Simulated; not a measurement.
# ZnBr2, r2SCAN: a self-consistent calculation at fixed positions

Program: an electronic-structure code (development build), plane waves with its own PAW datasets. The cell matches entry 9009135 of the Crystallography Open Database, at 0.998 times its volume per atom.

## Input

Lengths are in Å, energies in eV and positions fractional. Keys for the starting density, mixing and convergence are left out.

```yaml
crystal:
  lattice:
    - [3.917145, 0.0, 0.0]
    - [-1.958572, 3.392347, 0.0]
    - [0.0, -2.261561, 6.238782]
  atoms:
    - { symbol: Zn, position: [0.0, 0.0, 0.0] }
    - { symbol: Br, position: [0.25, 0.5, 0.75] }
    - { symbol: Br, position: [0.75, 0.5, 0.25] }
kpoints:
  mp_grid: { grid: [5, 6, 3], shift: [0.0, 0.0, 0.5] }
magnetization:
  spin_polarized: false
scf:
  occupations: { method: gaussian, width: 0.0496 }
  lower_state_search: "off"
hamiltonian:
  pseudopotentials: { kind: paw }
  xc: r2scan
basis:
  ecutwfc: 500
```

## Result

- Free energy: -8914.1049 eV per cell, -2971.3683 eV per atom (its zero depends on the PAW datasets)
- Energy extrapolated to zero smearing: -8914.1049 eV per cell
- Valence electrons: 26
- k-points at the start of the run: 46
- Spin: not polarised

Electrons near each atom are the smooth valence density's integral over a sphere (radii in Å: Zn 1.40, Br 1.40). The spheres may overlap, only waves up to 11 Å⁻¹ are summed, and the values aren't ionic charges.

| Atom | Electrons |
|---|---|
| Zn 1 | 10.79 |
| Br 2 | 6.04 |
| Br 3 | 6.04 |

Long-wave Fourier components of the smooth valence density, as its integral over the cell times exp(-iG·r), in electrons:

| h k l | d, Å | Re | Im |
|---|---|---|---|
| 0 0 1 | 6.239 | 10.7 | 0.00 |
| 0 1 -1 | 3.338 | 8.77 | 0.00 |
| 1 0 0 | 3.338 | 8.77 | 0.00 |
| 1 -1 0 | 3.338 | 8.77 | 0.00 |
| 0 1 0 | 3.189 | 2.24 | 0.00 |
| 1 -1 1 | 3.189 | 2.24 | 0.00 |
| 1 0 -1 | 3.189 | 2.24 | 0.00 |
| 0 0 2 | 3.119 | 2.43 | 0.00 |
| 0 1 -2 | 2.747 | 12.7 | 0.00 |
| 1 0 1 | 2.747 | 12.7 | 0.00 |
| 1 -1 -1 | 2.747 | 12.7 | 0.00 |
| 0 1 1 | 2.514 | 7.48 | 0.00 |
| 1 0 -2 | 2.514 | 7.48 | 0.00 |
| 1 -1 2 | 2.514 | 7.48 | 0.00 |

This state isn't known to be the ground state.
